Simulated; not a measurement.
# Co2N2, r2SCAN +U: a self-consistent calculation at fixed positions

Program: an electronic-structure code (development build), plane waves with its own PAW datasets. The cell is a known structure type with other elements put in, at an estimated volume. It was generated, and needn't be a real material.

## Input

Lengths are in Å, energies in eV and positions fractional. Keys for the starting density, mixing and convergence are left out.

```yaml
crystal:
  lattice:
    - [2.085298, 2.085298, 4.170596]
    - [4.170596, 2.085298, 2.085298]
    - [2.085298, 4.170596, 2.085298]
  atoms:
    - { symbol: Co, position: [0.0, 0.0, 0.0], spin: 3.0 }
    - { symbol: Co, position: [0.5, 0.5, 0.5], spin: 3.0 }
    - { symbol: "N", position: [0.25, 0.25, 0.25], spin: 0.0 }
    - { symbol: "N", position: [0.75, 0.75, 0.75], spin: 0.0 }
kpoints:
  mp_grid: { grid: [7, 7, 7], shift: [0.0, 0.0, 0.0] }
magnetization:
  spin_polarized: true
scf:
  occupations: { method: fermi_dirac }
hamiltonian:
  pseudopotentials: { kind: paw }
  xc: r2scan
  hubbard:
    projectors: all-electron-ortho-atomic
    sites: [{ species: Co, l: d, u_eff: 6.86 }]
basis:
  ecutwfc: 500
```

## Result

- Free energy: -11026.5711 eV per cell, -2756.6428 eV per atom (its zero depends on the PAW datasets)
- Energy extrapolated to zero smearing: -11026.5527 eV per cell
- Valence electrons: 44
- k-points at the start of the run: 172 (the crystal's symmetry wasn't imposed)
- Spin: collinear
- Total spin moment of the cell: about 4.0 μB

Electrons near each atom are the smooth valence density's integral over a sphere (radii in Å: Co 1.39, N 1.02). The spheres may overlap, only waves up to 11 Å⁻¹ are summed, and the values aren't ionic charges. The spin moments are the program's own, from other spheres that don't overlap.

| Atom | Electrons | Spin moment, μB |
|---|---|---|
| Co 1 | 16.87 | 2.44 |
| Co 2 | 16.87 | 2.44 |
| N 3 | 4.93 | -0.53 |
| N 4 | 4.93 | -0.53 |

Long-wave Fourier components of the smooth valence density, as its integral over the cell times exp(-iG·r), in electrons:

| h k l | d, Å | Re | Im |
|---|---|---|---|
| 0 1 0 | 2.515 | -0.04 | 0.00 |
| 1 0 0 | 2.515 | -0.06 | 0.00 |
| 0 0 1 | 2.515 | -0.04 | 0.00 |
| 2 2 2 | 2.408 | 16.5 | 0.00 |
| 0 1 1 | 2.408 | 16.5 | 0.00 |
| 1 0 1 | 2.408 | 16.4 | 0.00 |
| 1 1 0 | 2.408 | 16.4 | 0.00 |
| 1 2 1 | 2.085 | 24.2 | 0.00 |
| 2 1 1 | 2.085 | 24.2 | 0.00 |
| 1 1 2 | 2.085 | 24.2 | 0.00 |
| 2 2 1 | 1.914 | 0.10 | 0.00 |
| 2 1 2 | 1.914 | 0.10 | 0.00 |
| 3 2 2 | 1.605 | 0.11 | 0.00 |
| 3 3 3 | 1.605 | 0.03 | 0.00 |

This state isn't known to be the ground state.
